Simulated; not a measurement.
# Si4Eu2Au4, PBE: a self-consistent calculation at fixed positions

Program: an electronic-structure code (development build), plane waves with its own PAW datasets. The cell is strained, with displaced atoms. It was generated, and needn't be a real material.

## Input

Lengths are in Å, energies in eV and positions fractional. Keys for the starting density, mixing and convergence are left out.

```yaml
crystal:
  lattice:
    - [-2.240582, 2.324212, 5.249814]
    - [4.413368, 0.018039, -0.03699]
    - [2.276661, 6.593311, -5.070799]
  atoms:
    - { symbol: Si, position: [0.093401, 0.39671, 0.311932] }
    - { symbol: Si, position: [0.536213, 0.367631, 0.809417] }
    - { symbol: Si, position: [0.468131, 0.611482, 0.222483] }
    - { symbol: Si, position: [0.940588, 0.648858, 0.703786] }
    - { symbol: Eu, position: [0.998632, 0.062527, 0.969704] }
    - { symbol: Eu, position: [0.47474, 0.988579, 0.468736] }
    - { symbol: Au, position: [0.126654, 0.298334, 0.64972] }
    - { symbol: Au, position: [0.665566, 0.246919, 0.136656] }
    - { symbol: Au, position: [0.312665, 0.807649, 0.856603] }
    - { symbol: Au, position: [0.832395, 0.74716, 0.350287] }
kpoints:
  mp_grid: { grid: [3, 5, 3], shift: [0.0, 0.0, 0.0] }
magnetization:
  spin_polarized: false
scf:
  occupations: { method: fermi_dirac }
  lower_state_search: "off"
hamiltonian:
  pseudopotentials: { kind: paw }
  xc: pbe
basis:
  ecutwfc: 420
```

## Result

- Free energy: -72663.1419 eV per cell, -7266.3142 eV per atom (its zero depends on the PAW datasets)
- Energy extrapolated to zero smearing: -72662.2658 eV per cell
- Valence electrons: 126
- k-points at the start of the run: 23
- Spin: not polarised

Electrons near each atom are the smooth valence density's integral over a sphere (radii in Å: Si 1.40, Eu 1.40, Au 1.40). The spheres may overlap, only waves up to 11 Å⁻¹ are summed, and the values aren't ionic charges.

| Atom | Electrons |
|---|---|
| Si 1 | 3.31 |
| Si 2 | 3.46 |
| Si 3 | 3.89 |
| Si 4 | 3.67 |
| Eu 5 | 14.73 |
| Eu 6 | 14.72 |
| Au 7 | 18.08 |
| Au 8 | 17.97 |
| Au 9 | 18.16 |
| Au 10 | 18.12 |

Long-wave Fourier components of the smooth valence density, as its integral over the cell times exp(-iG·r), in electrons:

| h k l | d, Å | Re | Im |
|---|---|---|---|
| 0 0 1 | 8.071 | 1.29 | 0.29 |
| 1 0 0 | 5.571 | 4.61 | -1.01 |
| 1 0 -1 | 5.183 | -35.3 | -8.65 |
| 1 0 1 | 4.155 | 38.6 | 9.58 |
| 1 -1 -1 | 4.085 | 11.3 | -0.35 |
| 0 1 0 | 4.036 | 18.1 | -3.81 |
| 0 0 2 | 4.035 | 1.55 | 9.87 |
| 0 1 1 | 3.899 | 7.51 | -6.13 |
| 1 -1 0 | 3.895 | -7.52 | 2.16 |
| 1 0 -2 | 3.703 | -6.79 | 0.61 |
| 1 -1 -2 | 3.437 | -11.0 | -0.56 |
| 0 1 -1 | 3.376 | 2.71 | -6.97 |
| 0 1 2 | 3.149 | -22.2 | 9.71 |
| 1 -1 1 | 3.122 | -20.1 | -3.77 |

This state isn't known to be the ground state.
